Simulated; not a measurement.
# ErSe, r2SCAN: a self-consistent calculation at fixed positions

Program: an electronic-structure code (development build), plane waves with its own PAW datasets. The cell is a known structure type with other elements put in, then strained and with its atoms displaced. It was generated, and needn't be a real material.

## Input

Lengths are in Å, energies in eV and positions fractional. Keys for the starting density, mixing and convergence are left out.

```yaml
crystal:
  lattice:
    - [0.000902, 2.856232, 2.858638]
    - [2.856977, 0.000605, 2.858935]
    - [2.856683, 2.856236, 0.000899]
  atoms:
    - { symbol: Er, position: [0.969497, 0.002452, 0.959945] }
    - { symbol: Se, position: [0.428633, 0.527047, 0.506297] }
kpoints:
  mp_grid: { grid: [6, 6, 6], shift: [0.0, 0.0, 0.0] }
magnetization:
  spin_polarized: false
scf:
  occupations: { method: fermi_dirac }
  lower_state_search: standard
hamiltonian:
  pseudopotentials: { kind: paw }
  xc: r2scan
basis:
  ecutwfc: 500
```

## Result

- Free energy: -17579.2078 eV per cell, -8789.6039 eV per atom (its zero depends on the PAW datasets)
- Energy extrapolated to zero smearing: -17579.0255 eV per cell
- Valence electrons: 38
- k-points at the start of the run: 112
- Spin: not polarised

Electrons near each atom are the smooth valence density's integral over a sphere (radii in Å: Er 1.40, Se 1.40). The spheres may overlap, only waves up to 11 Å⁻¹ are summed, and the values aren't ionic charges.

| Atom | Electrons |
|---|---|
| Er 1 | 20.07 |
| Se 2 | 15.32 |

Long-wave Fourier components of the smooth valence density, as its integral over the cell times exp(-iG·r), in electrons:

| h k l | d, Å | Re | Im |
|---|---|---|---|
| 1 1 1 | 3.300 | 2.75 | 3.67 |
| 0 1 0 | 3.299 | 3.99 | 1.74 |
| 0 0 1 | 3.298 | 3.34 | 4.32 |
| 1 0 0 | 3.298 | 4.69 | -2.11 |
| 1 1 0 | 2.858 | 24.1 | 5.40 |
| 0 1 1 | 2.856 | 24.1 | 1.10 |
| 1 0 1 | 2.856 | 22.5 | 10.3 |
| 1 2 1 | 2.021 | 17.4 | 4.71 |
| 2 1 1 | 2.021 | 14.6 | 11.0 |
| 0 1 -1 | 2.020 | 17.8 | -3.77 |
| 1 0 -1 | 2.020 | 17.3 | 3.05 |
| 1 1 2 | 2.020 | 15.8 | 8.10 |
| 1 -1 0 | 2.019 | 16.6 | 6.69 |
| 2 2 1 | 1.724 | 1.28 | 1.59 |

This state isn't known to be the ground state.
